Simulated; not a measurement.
# Fe2Se4, LDA with spin-orbit coupling: a self-consistent calculation at fixed positions

Program: an electronic-structure code (development build), plane waves with its own PAW datasets. The cell matches entry 9017436 of the Crystallography Open Database, at 1.045 times its volume per atom.

## Input

Lengths are in Å, energies in eV and positions fractional. Keys for the starting density, mixing and convergence are left out.

```yaml
crystal:
  lattice:
    - [4.859445, 0.0, 0.0]
    - [0.0, 5.863808, 0.0]
    - [0.0, 0.0, 3.635172]
  atoms:
    - { symbol: Fe, position: [0.0, 0.0, 0.0], spin: 4, spin_axis: [0.0, 0.0, 1.0] }
    - { symbol: Fe, position: [0.5, 0.5, 0.5], spin: 4, spin_axis: [0.0, 0.0, 1.0] }
    - { symbol: Se, position: [0.2148, 0.3692, 0.0] }
    - { symbol: Se, position: [0.7852, 0.6308, 0.0] }
    - { symbol: Se, position: [0.7148, 0.1308, 0.5] }
    - { symbol: Se, position: [0.2852, 0.8692, 0.5] }
kpoints:
  mp_grid: { grid: [4, 3, 5], shift: [0.0, 0.0, 0.0] }
magnetization:
  noncollinear: true
  spin_orbit: true
scf:
  occupations: { method: gaussian, width: 0.2295 }
hamiltonian:
  pseudopotentials: { kind: paw_fr }
  xc: lda
basis:
  ecutwfc: 420
```

## Result

- Free energy: -30376.6637 eV per cell, -5062.7773 eV per atom (its zero depends on the PAW datasets)
- Energy extrapolated to zero smearing: -30376.6476 eV per cell
- Valence electrons: 96
- k-points at the start of the run: 18
- Spin: spinor wavefunctions, with every site's spin moment under 0.01 μB

Electrons near each atom are the smooth valence density's integral over a sphere (radii in Å: Fe 1.40, Se 1.40). The spheres may overlap, only waves up to 11 Å⁻¹ are summed, and the values aren't ionic charges.

| Atom | Electrons |
|---|---|
| Fe 1 | 16.09 |
| Fe 2 | 16.09 |
| Se 3 | 15.09 |
| Se 4 | 15.09 |
| Se 5 | 15.09 |
| Se 6 | 15.09 |

Long-wave Fourier components of the smooth valence density, as its integral over the cell times exp(-iG·r), in electrons:

| h k l | d, Å | Re | Im |
|---|---|---|---|
| 1 1 0 | 3.742 | 18.3 | 0.00 |
| 1 -1 0 | 3.742 | 18.3 | 0.00 |
| 0 1 1 | 3.090 | -6.68 | 0.00 |
| 0 1 -1 | 3.090 | -6.68 | 0.00 |
| 0 2 0 | 2.932 | 19.6 | 0.00 |
| 1 0 1 | 2.911 | 31.8 | 0.00 |
| 1 0 -1 | 2.911 | 31.8 | 0.00 |
| 1 1 1 | 2.607 | -28.0 | 0.00 |
| 1 1 -1 | 2.607 | -28.0 | 0.00 |
| 1 -1 1 | 2.607 | 28.0 | 0.00 |
| 1 -1 -1 | 2.607 | 28.0 | 0.00 |
| 1 2 0 | 2.510 | 37.2 | 0.00 |
| 1 -2 0 | 2.510 | -37.2 | 0.00 |
| 2 0 0 | 2.430 | -13.8 | 0.00 |

This state isn't known to be the ground state.
